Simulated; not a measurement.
# Zn2AgAu, a composed functional: a self-consistent calculation at fixed positions

Program: an electronic-structure code (development build), plane waves with its own PAW datasets. The cell matches entry 2310025 of the Crystallography Open Database, at 1.004 times its volume per atom.

## Input

Lengths are in Å, energies in eV and positions fractional. Keys for the starting density, mixing and convergence are left out.

```yaml
crystal:
  lattice:
    - [0.0, 3.152307, 3.152307]
    - [3.152307, 0.0, 3.152307]
    - [3.152307, 3.152307, 0.0]
  atoms:
    - { symbol: Zn, position: [0.25, 0.25, 0.25] }
    - { symbol: Zn, position: [0.75, 0.75, 0.75] }
    - { symbol: Ag, position: [0.0, 0.0, 0.0] }
    - { symbol: Au, position: [0.5, 0.5, 0.5] }
kpoints:
  mp_grid: { grid: [3, 3, 3], shift: [0, 0, 0] }
magnetization:
  spin_polarized: false
scf:
  occupations: { method: cold, width: 0.0357 }
hamiltonian:
  pseudopotentials: { kind: paw }
  xc: { preset: r2scan0, exx: 0.141 }
basis:
  ecutwfc: 500
```

## Result

The hybrid ran on the mesh above. Its free energy and density were then corrected to a 5×5×5 mesh, by adding the change that an r2SCAN run showed between the two meshes.

- Free energy: -27415.7422 eV per cell, -6853.9356 eV per atom (its zero depends on the PAW datasets)
- Valence electrons: 62
- k-points at the start of the run: 4
- Spin: not polarised

Electrons near each atom are the smooth valence density's integral over a sphere (radii in Å: Zn 1.40, Ag 1.40, Au 1.40). The spheres may overlap, only waves up to 11 Å⁻¹ are summed, and the values aren't ionic charges.

| Atom | Electrons |
|---|---|
| Zn 1 | 11.36 |
| Zn 2 | 11.36 |
| Ag 3 | 18.19 |
| Au 4 | 17.97 |

Long-wave Fourier components of the smooth valence density, as its integral over the cell times exp(-iG·r), in electrons:

| h k l | d, Å | Re | Im |
|---|---|---|---|
| 0 0 1 | 3.640 | 0.68 | 0.00 |
| 0 1 0 | 3.640 | 0.68 | 0.00 |
| 1 0 0 | 3.640 | 0.68 | 0.00 |
| 1 1 1 | 3.640 | 0.68 | 0.00 |
| 0 1 1 | 3.152 | 8.00 | 0.00 |
| 1 0 1 | 3.152 | 8.00 | 0.00 |
| 1 1 0 | 3.152 | 8.00 | 0.00 |
| 0 1 -1 | 2.229 | 31.9 | 0.00 |
| 1 0 -1 | 2.229 | 31.9 | 0.00 |
| 1 1 2 | 2.229 | 31.9 | 0.00 |
| 1 2 1 | 2.229 | 31.9 | 0.00 |
| 1 -1 0 | 2.229 | 31.9 | 0.00 |
| 2 1 1 | 2.229 | 31.9 | 0.00 |
| 0 1 2 | 1.901 | 1.37 | 0.00 |

This state isn't known to be the ground state.
